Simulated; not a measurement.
# Ba2Co2O6, PBE +U: a self-consistent calculation at fixed positions

Program: an electronic-structure code (development build), plane waves with its own PAW datasets. The cell is a known structure type with other elements put in, at an estimated volume. It was generated, and needn't be a real material.

## Input

Lengths are in Å, energies in eV and positions fractional. Keys for the starting density, mixing and convergence are left out.

```yaml
crystal:
  lattice:
    - [-3.86404124, -2.75247157, 2.7618876]
    - [-3.86404124, 2.75247157, -2.7618876]
    - [0.0, 2.75247157, 2.7618876]
  atoms:
    - { symbol: Ba, position: [0.0, 0.0, 0.0] }
    - { symbol: Ba, position: [0.5, 0.5, 0.0] }
    - { symbol: Co, position: [0.00715, 0.49285, 0.5143] }
    - { symbol: Co, position: [0.50715, 0.99285, 0.5143] }
    - { symbol: O, position: [0.2445, 0.7555, 0.489] }
    - { symbol: O, position: [0.7445, 0.2555, 0.489] }
    - { symbol: O, position: [0.246115, 0.253885, 0.50443] }
    - { symbol: O, position: [0.746115, 0.753885, 0.50443] }
    - { symbol: O, position: [0.002215, 0.497785, 0.99223] }
    - { symbol: O, position: [0.502215, 0.997785, 0.99223] }
kpoints:
  mp_grid: { grid: [4, 4, 5], shift: [0.0, 0.0, 0.5] }
magnetization:
  spin_polarized: false
scf:
  occupations: { method: fermi_dirac }
hamiltonian:
  pseudopotentials: { kind: paw }
  xc: pbe
  hubbard:
    projectors: all-electron-ortho-atomic
    sites: [{ species: Co, l: d, u: 7.58, j: 0.74 }]
basis:
  ecutwfc: 420
```

## Result

- Free energy: -25548.1270 eV per cell, -2554.8127 eV per atom (its zero depends on the PAW datasets)
- Energy extrapolated to zero smearing: -25547.9451 eV per cell
- Valence electrons: 90
- k-points at the start of the run: 27
- Spin: not polarised

Electrons near each atom are the smooth valence density's integral over a sphere (radii in Å: Ba 1.40, Co 1.39, O 0.95). The spheres may overlap, only waves up to 11 Å⁻¹ are summed, and the values aren't ionic charges.

| Atom | Electrons |
|---|---|
| Ba 1 | 7.47 |
| Ba 2 | 7.47 |
| Co 3 | 17.55 |
| Co 4 | 17.55 |
| O 5 | 5.62 |
| O 6 | 5.62 |
| O 7 | 5.64 |
| O 8 | 5.64 |
| O 9 | 5.64 |
| O 10 | 5.64 |

Eigenvalues of the Hubbard occupation matrices (for one spin):

- Co 3 3d: 0.32 0.33 0.99 0.99 0.99
- Co 4 3d: 0.32 0.33 0.99 0.99 0.99

Long-wave Fourier components of the smooth valence density, as its integral over the cell times exp(-iG·r), in electrons:

| h k l | d, Å | Re | Im |
|---|---|---|---|
| 0 0 1 | 3.899 | -27.3 | 2.56 |
| 1 -1 0 | 3.899 | -27.3 | 2.57 |
| 1 1 0 | 3.864 | -27.4 | 0.00 |
| 1 -1 1 | 2.762 | 20.6 | -3.48 |
| 1 -1 -1 | 2.752 | 21.1 | 0.00 |
| 0 2 0 | 2.745 | 20.9 | 3.38 |
| 1 1 1 | 2.745 | 20.9 | -3.38 |
| 1 1 -1 | 2.745 | 20.9 | 3.38 |
| 2 0 0 | 2.745 | 20.9 | -3.38 |
| 0 2 -1 | 2.247 | 3.49 | -5.08 |
| 2 0 1 | 2.247 | 3.49 | 5.08 |
| 0 2 1 | 2.242 | 3.13 | 0.00 |
| 2 0 -1 | 2.242 | 3.13 | 0.00 |
| 0 0 2 | 1.950 | 37.1 | -2.29 |

This state isn't known to be the ground state.
